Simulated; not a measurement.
# Ga4Cr8H4, r2SCAN: a self-consistent calculation at fixed positions

Program: an electronic-structure code (development build), plane waves with its own PAW datasets. The cell is a known structure type with other elements put in, then strained and with its atoms displaced. It was generated, and needn't be a real material.

## Input

Lengths are in Å, energies in eV and positions fractional. Keys for the starting density, mixing and convergence are left out.

```yaml
crystal:
  lattice:
    - [5.420811, -0.001789, -0.008502]
    - [2.712126, -5.236902, -0.022517]
    - [0.544376, -0.030423, -8.669537]
  atoms:
    - { symbol: Ga, position: [0.344241, 0.742844, 0.426959] }
    - { symbol: Ga, position: [0.920065, 0.747984, 0.064503] }
    - { symbol: Ga, position: [0.656359, 0.278275, 0.584642] }
    - { symbol: Ga, position: [0.052715, 0.275226, 0.917264] }
    - { symbol: Cr, position: [0.959334, 0.781311, 0.431298] }
    - { symbol: Cr, position: [0.263961, 0.767125, 0.087466] }
    - { symbol: Cr, position: [0.028566, 0.221215, 0.585325] }
    - { symbol: Cr, position: [0.739258, 0.222146, 0.916971] }
    - { symbol: Cr, position: [0.426858, 0.638636, 0.635519] }
    - { symbol: Cr, position: [0.907607, 0.623115, 0.852391] }
    - { symbol: Cr, position: [0.55692, 0.354938, 0.363375] }
    - { symbol: Cr, position: [0.065391, 0.380794, 0.142559] }
    - { symbol: H, position: [0.433596, 0.883339, 0.36206] }
    - { symbol: H, position: [0.686039, 0.881023, 0.133309] }
    - { symbol: H, position: [0.581862, 0.106196, 0.638706] }
    - { symbol: H, position: [0.303886, 0.126387, 0.870191] }
kpoints:
  mp_grid: { grid: [4, 4, 2], shift: [0.0, 0.5, 0.0] }
magnetization:
  spin_polarized: false
scf:
  occupations: { method: fermi_dirac }
  lower_state_search: "off"
hamiltonian:
  pseudopotentials: { kind: paw }
  xc: r2scan
basis:
  ecutwfc: 500
```

## Result

- Free energy: -42235.1534 eV per cell, -2639.6971 eV per atom (its zero depends on the PAW datasets)
- Energy extrapolated to zero smearing: -42234.6897 eV per cell
- Valence electrons: 168
- k-points at the start of the run: 16
- Spin: not polarised

Electrons near each atom are the smooth valence density's integral over a sphere (radii in Å: Ga 1.40, Cr 1.40, H 0.66). The spheres may overlap, only waves up to 11 Å⁻¹ are summed, and the values aren't ionic charges.

| Atom | Electrons |
|---|---|
| Ga 1 | 14.26 |
| Ga 2 | 14.16 |
| Ga 3 | 14.51 |
| Ga 4 | 14.63 |
| Cr 5 | 13.22 |
| Cr 6 | 13.28 |
| Cr 7 | 13.43 |
| Cr 8 | 13.49 |
| Cr 9 | 14.01 |
| Cr 10 | 13.88 |
| Cr 11 | 13.58 |
| Cr 12 | 13.56 |
| H 13 | 0.86 |
| H 14 | 0.83 |
| H 15 | 0.78 |
| H 16 | 0.82 |

Long-wave Fourier components of the smooth valence density, as its integral over the cell times exp(-iG·r), in electrons:

| h k l | d, Å | Re | Im |
|---|---|---|---|
| 0 0 1 | 8.668 | -1.39 | 3.16 |
| 0 1 0 | 5.236 | -26.9 | 0.33 |
| 1 1 0 | 4.807 | 27.4 | -1.13 |
| 1 0 0 | 4.806 | 26.1 | 3.37 |
| 0 1 1 | 4.496 | 16.4 | -1.78 |
| 0 1 -1 | 4.468 | -18.9 | 0.93 |
| 0 0 2 | 4.334 | 39.2 | -1.23 |
| 1 1 1 | 4.315 | -19.2 | 0.14 |
| 1 0 1 | 4.303 | 18.2 | 5.07 |
| 1 0 -1 | 4.110 | 47.8 | 0.76 |
| 1 1 -1 | 4.100 | -47.2 | -0.76 |
| 0 1 2 | 3.350 | 9.12 | 4.92 |
| 0 1 -2 | 3.327 | 3.70 | 2.99 |
| 1 1 2 | 3.320 | 3.99 | -1.15 |

This state isn't known to be the ground state.
